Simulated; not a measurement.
# C2PtRb2, PBE: a self-consistent calculation at fixed positions

Program: an electronic-structure code (development build), plane waves with its own PAW datasets. The cell is strained, with displaced atoms. It was generated, and needn't be a real material.

## Input

Lengths are in Å, energies in eV and positions fractional. Keys for the starting density, mixing and convergence are left out.

```yaml
crystal:
  lattice:
    - [5.33634, -0.005966, 0.076748]
    - [-2.673336, 4.678671, 0.011475]
    - [0.074685, 0.056014, 5.200543]
  atoms:
    - { symbol: C, position: [0.005443, 0.991283, 0.376523] }
    - { symbol: C, position: [0.011692, 0.003991, 0.629317] }
    - { symbol: Pt, position: [0.014522, 0.025413, 0.998884] }
    - { symbol: Rb, position: [0.30614, 0.656936, 0.270603] }
    - { symbol: Rb, position: [0.669261, 0.343934, 0.712859] }
kpoints:
  mp_grid: { grid: [4, 4, 4], shift: [0.0, 0.5, 0.5] }
magnetization:
  spin_polarized: false
scf:
  occupations: { method: fermi_dirac }
  lower_state_search: "off"
hamiltonian:
  pseudopotentials: { kind: paw }
  xc: pbe
basis:
  ecutwfc: 420
```

## Result

- Free energy: -19559.7963 eV per cell, -3911.9593 eV per atom (its zero depends on the PAW datasets)
- Energy extrapolated to zero smearing: -19559.7963 eV per cell
- Valence electrons: 44
- k-points at the start of the run: 32
- Spin: not polarised

Electrons near each atom are the smooth valence density's integral over a sphere (radii in Å: C 1.06, Pt 1.40, Rb 1.40). The spheres may overlap, only waves up to 11 Å⁻¹ are summed, and the values aren't ionic charges.

| Atom | Electrons |
|---|---|
| C 1 | 4.22 |
| C 2 | 4.26 |
| Pt 3 | 17.33 |
| Rb 4 | 7.48 |
| Rb 5 | 7.48 |

Long-wave Fourier components of the smooth valence density, as its integral over the cell times exp(-iG·r), in electrons:

| h k l | d, Å | Re | Im |
|---|---|---|---|
| 0 0 1 | 5.198 | 8.04 | 0.07 |
| 0 1 0 | 4.675 | 14.0 | -2.22 |
| 1 -1 0 | 4.639 | 14.5 | 0.03 |
| 1 0 0 | 4.628 | 15.8 | -2.08 |
| 1 0 1 | 3.519 | 0.45 | -1.83 |
| 0 1 1 | 3.514 | 17.8 | -1.43 |
| 1 -1 1 | 3.486 | 17.6 | 2.48 |
| 0 1 -1 | 3.439 | 1.07 | -1.77 |
| 1 -1 -1 | 3.437 | 1.21 | 0.74 |
| 1 0 -1 | 3.397 | 17.6 | -0.83 |
| 1 -2 0 | 2.694 | 20.5 | 2.44 |
| 1 1 0 | 2.688 | 20.3 | -2.03 |
| 2 -1 0 | 2.667 | 20.3 | 0.38 |
| 0 0 2 | 2.599 | 3.08 | -0.50 |

This state isn't known to be the ground state.
